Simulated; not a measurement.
# NaN, BLYP: a self-consistent calculation at fixed positions

Program: an electronic-structure code (development build), plane waves with its own PAW datasets. The cell is a known structure type with other elements put in, at an estimated volume. It was generated, and needn't be a real material.

## Input

Lengths are in Å, energies in eV and positions fractional. Keys for the starting density, mixing and convergence are left out.

```yaml
crystal:
  lattice:
    - [3.025379, 0.0, 0.0]
    - [0.0, 3.025379, 0.0]
    - [0.0, 0.0, 3.025379]
  atoms:
    - { symbol: Na, position: [0.0, 0.0, 0.0] }
    - { symbol: "N", position: [0.5, 0.5, 0.5] }
kpoints:
  mp_grid: { grid: [6, 6, 6], shift: [0.0, 0.0, 0.0] }
magnetization:
  spin_polarized: false
scf:
  occupations: { method: gaussian, width: 0.0366 }
  lower_state_search: "off"
hamiltonian:
  pseudopotentials: { kind: paw }
  xc: blyp
basis:
  ecutwfc: 420
```

## Result

- Free energy: -1872.1928 eV per cell, -936.0964 eV per atom (its zero depends on the PAW datasets)
- Energy extrapolated to zero smearing: -1872.1920 eV per cell
- Valence electrons: 14
- k-points at the start of the run: 20
- Spin: not polarised

Electrons near each atom are the smooth valence density's integral over a sphere (radii in Å: Na 1.40, N 1.02). The spheres may overlap, only waves up to 11 Å⁻¹ are summed, and the values aren't ionic charges.

| Atom | Electrons |
|---|---|
| Na 1 | 8.37 |
| N 2 | 4.30 |

Long-wave Fourier components of the smooth valence density, as its integral over the cell times exp(-iG·r), in electrons:

| h k l | d, Å | Re | Im |
|---|---|---|---|
| 0 0 1 | 3.025 | 3.34 | 0.00 |
| 0 1 0 | 3.025 | 3.34 | 0.00 |
| 1 0 0 | 3.025 | 3.34 | 0.00 |
| 0 1 1 | 2.139 | 7.75 | 0.00 |
| 0 1 -1 | 2.139 | 7.75 | 0.00 |
| 1 0 1 | 2.139 | 7.75 | 0.00 |
| 1 0 -1 | 2.139 | 7.75 | 0.00 |
| 1 1 0 | 2.139 | 7.75 | 0.00 |
| 1 -1 0 | 2.139 | 7.75 | 0.00 |
| 1 1 1 | 1.747 | 3.31 | 0.00 |
| 1 1 -1 | 1.747 | 3.31 | 0.00 |
| 1 -1 1 | 1.747 | 3.31 | 0.00 |
| 1 -1 -1 | 1.747 | 3.31 | 0.00 |
| 0 0 2 | 1.513 | 5.06 | 0.00 |

This state isn't known to be the ground state.
